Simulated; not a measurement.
# Rb4S4Ir2, a composed functional: a self-consistent calculation at fixed positions

Program: an electronic-structure code (development build), plane waves with its own PAW datasets. The cell is a known structure type with other elements put in, at an estimated volume. It was generated, and needn't be a real material.

## Input

Lengths are in Å, energies in eV and positions fractional. Keys for the starting density, mixing and convergence are left out.

```yaml
crystal:
  lattice:
    - [0.0, 0.0, 6.51612511]
    - [7.28727531, 0.0, 0.0]
    - [3.64363816, 6.79514629, -3.25806255]
  atoms:
    - { symbol: Rb, position: [0.14753, 0.19177, 0.29506] }
    - { symbol: Rb, position: [0.85247, 0.80823, 0.70494] }
    - { symbol: Rb, position: [0.35247, 0.48683, 0.70494] }
    - { symbol: Rb, position: [0.64753, 0.51317, 0.29506] }
    - { symbol: S, position: [0.89752, 0.29268, 0.79504] }
    - { symbol: S, position: [0.10248, 0.70732, 0.20496] }
    - { symbol: S, position: [0.60248, 0.08772, 0.20496] }
    - { symbol: S, position: [0.39752, 0.91228, 0.79504] }
    - { symbol: Ir, position: [0.25, 0.0, 0.0] }
    - { symbol: Ir, position: [0.75, 0.0, 0.0] }
kpoints:
  mp_grid: { grid: [3, 3, 3], shift: [0.0, 0.0, 0.5] }
magnetization:
  spin_polarized: false
scf:
  occupations: { method: methfessel_paxton, width: 0.0637 }
  lower_state_search: "off"
hamiltonian:
  pseudopotentials: { kind: paw }
  xc: { exchange: b88, correlation: pbe }
basis:
  ecutwfc: 420
```

## Result

- Free energy: -40695.5540 eV per cell, -4069.5554 eV per atom (its zero depends on the PAW datasets)
- Energy extrapolated to zero smearing: -40695.5536 eV per cell
- Valence electrons: 94
- k-points at the start of the run: 8
- Spin: not polarised

Electrons near each atom are the smooth valence density's integral over a sphere (radii in Å: Rb 1.40, S 1.32, Ir 1.40). The spheres may overlap, only waves up to 11 Å⁻¹ are summed, and the values aren't ionic charges.

| Atom | Electrons |
|---|---|
| Rb 1 | 7.47 |
| Rb 2 | 7.47 |
| Rb 3 | 7.47 |
| Rb 4 | 7.47 |
| S 5 | 5.23 |
| S 6 | 5.23 |
| S 7 | 5.23 |
| S 8 | 5.23 |
| Ir 9 | 15.66 |
| Ir 10 | 15.66 |

Long-wave Fourier components of the smooth valence density, as its integral over the cell times exp(-iG·r), in electrons:

| h k l | d, Å | Re | Im |
|---|---|---|---|
| 0 0 1 | 6.795 | 28.1 | 0.00 |
| 0 1 0 | 6.422 | 26.8 | 0.00 |
| 0 1 1 | 6.422 | 26.8 | 0.00 |
| 1 1 1 | 3.952 | -4.30 | 0.00 |
| 1 1 -1 | 3.952 | 4.30 | 0.00 |
| 1 -1 0 | 3.952 | 4.30 | 0.00 |
| 1 -1 -2 | 3.952 | -4.30 | 0.00 |
| 0 1 2 | 3.847 | 32.7 | 0.00 |
| 0 1 -1 | 3.847 | 32.7 | 0.00 |
| 0 2 1 | 3.644 | 3.93 | 0.00 |
| 0 0 2 | 3.398 | -5.10 | 0.00 |
| 2 0 -1 | 3.258 | 9.11 | 0.00 |
| 0 2 0 | 3.211 | 20.7 | 0.00 |
| 0 2 2 | 3.211 | 20.7 | 0.00 |

This state isn't known to be the ground state.
